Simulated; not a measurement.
# YGa, LDA: a self-consistent calculation at fixed positions

Program: an electronic-structure code (development build), plane waves with its own PAW datasets. The cell is a known structure type with other elements put in, at an estimated volume. It was generated, and needn't be a real material.

## Input

Lengths are in Å, energies in eV and positions fractional. Keys for the starting density, mixing and convergence are left out.

```yaml
crystal:
  lattice:
    - [3.588148, 0.0, 0.0]
    - [0.0, 3.588148, 0.0]
    - [0.0, 0.0, 3.588148]
  atoms:
    - { symbol: "Y", position: [0.5, 0.5, 0.5] }
    - { symbol: Ga, position: [0.0, 0.0, 0.0] }
kpoints:
  mp_grid: { grid: [5, 5, 5], shift: [0.0, 0.0, 0.0] }
magnetization:
  spin_polarized: false
scf:
  occupations: { method: tetrahedron }
  lower_state_search: "off"
hamiltonian:
  pseudopotentials: { kind: paw }
  xc: lda
basis:
  ecutwfc: 420
```

## Result

- Free energy: -7453.7694 eV per cell, -3726.8847 eV per atom (its zero depends on the PAW datasets)
- Valence electrons: 24
- k-points at the start of the run: 10
- Spin: not polarised

Electrons near each atom are the smooth valence density's integral over a sphere (radii in Å: Y 1.40, Ga 1.40). The spheres may overlap, only waves up to 11 Å⁻¹ are summed, and the values aren't ionic charges.

| Atom | Electrons |
|---|---|
| Y 1 | 8.97 |
| Ga 2 | 11.98 |

Long-wave Fourier components of the smooth valence density, as the integral over the cell of the density times exp(-iG·r), in electrons:

| h k l | d, Å | Re | Im |
|---|---|---|---|
| 0 0 1 | 3.588 | 3.69 | 0.00 |
| 0 1 0 | 3.588 | 3.69 | 0.00 |
| 1 0 0 | 3.588 | 3.69 | 0.00 |
| 0 1 1 | 2.537 | 12.4 | 0.00 |
| 0 1 -1 | 2.537 | 12.4 | 0.00 |
| 1 0 1 | 2.537 | 12.4 | 0.00 |
| 1 0 -1 | 2.537 | 12.4 | 0.00 |
| 1 1 0 | 2.537 | 12.4 | 0.00 |
| 1 -1 0 | 2.537 | 12.4 | 0.00 |
| 1 1 1 | 2.072 | 3.94 | 0.00 |
| 1 1 -1 | 2.072 | 3.94 | 0.00 |
| 1 -1 1 | 2.072 | 3.94 | 0.00 |
| 1 -1 -1 | 2.072 | 3.94 | 0.00 |
| 0 0 2 | 1.794 | 8.58 | 0.00 |

This state isn't known to be the ground state.
